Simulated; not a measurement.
# Sn2PrCo2, HSE06: a self-consistent calculation at fixed positions

Program: an electronic-structure code (development build), plane waves with its own PAW datasets. The cell is a known structure type with other elements put in, at an estimated volume. It was generated, and needn't be a real material.

## Input

Lengths are in Å, energies in eV and positions fractional. Keys for the starting density, mixing and convergence are left out.

```yaml
crystal:
  lattice:
    - [0.0, 4.392619, 0.0]
    - [4.392619, 0.0, 0.0]
    - [2.19631, 2.19631, -5.023395]
  atoms:
    - { symbol: Sn, position: [0.375, 0.375, 0.25] }
    - { symbol: Sn, position: [0.625, 0.625, 0.75] }
    - { symbol: Pr, position: [0.0, 0.0, 0.0] }
    - { symbol: Co, position: [0.75, 0.25, 0.5] }
    - { symbol: Co, position: [0.25, 0.75, 0.5] }
kpoints:
  mp_grid: { grid: [3, 3, 2], shift: [0, 0, 0] }
magnetization:
  spin_polarized: false
scf:
  occupations: { method: fermi_dirac }
hamiltonian:
  pseudopotentials: { kind: paw }
  xc: hse06
basis:
  ecutwfc: 420
```

## Result

The hybrid ran on the mesh above. Its free energy and density were then corrected to a 5×5×4 mesh, by adding the change that a PBE run showed between the two meshes.

- Free energy: -29241.0064 eV per cell, -5848.2013 eV per atom (its zero depends on the PAW datasets)
- Valence electrons: 75
- Spin: not polarised

Electrons near each atom are the smooth valence density's integral over a sphere (radii in Å: Sn 1.40, Pr 1.40, Co 1.39). The spheres may overlap, only waves up to 11 Å⁻¹ are summed, and the values aren't ionic charges.

| Atom | Electrons |
|---|---|
| Sn 1 | 12.65 |
| Sn 2 | 12.65 |
| Pr 3 | 10.30 |
| Co 4 | 16.78 |
| Co 5 | 16.78 |

Long-wave Fourier components of the smooth valence density, as its integral over the cell times exp(-iG·r), in electrons:

| h k l | d, Å | Re | Im |
|---|---|---|---|
| 0 0 1 | 5.023 | -21.1 | 0.00 |
| 0 1 0 | 4.025 | -6.49 | 0.00 |
| 0 1 1 | 4.025 | -6.49 | 0.00 |
| 1 0 0 | 4.025 | -6.48 | 0.00 |
| 1 0 1 | 4.025 | -6.49 | 0.00 |
| 1 1 1 | 3.106 | -3.27 | 0.00 |
| 1 -1 0 | 3.106 | -3.27 | 0.00 |
| 0 1 2 | 2.663 | 14.9 | 0.00 |
| 0 1 -1 | 2.663 | 14.9 | 0.00 |
| 1 0 2 | 2.663 | 14.9 | 0.00 |
| 1 0 -1 | 2.663 | 14.9 | 0.00 |
| 1 1 2 | 2.642 | 28.0 | 0.00 |
| 1 1 0 | 2.642 | 28.0 | 0.00 |
| 1 -1 1 | 2.642 | 28.0 | 0.00 |

This state isn't known to be the ground state.
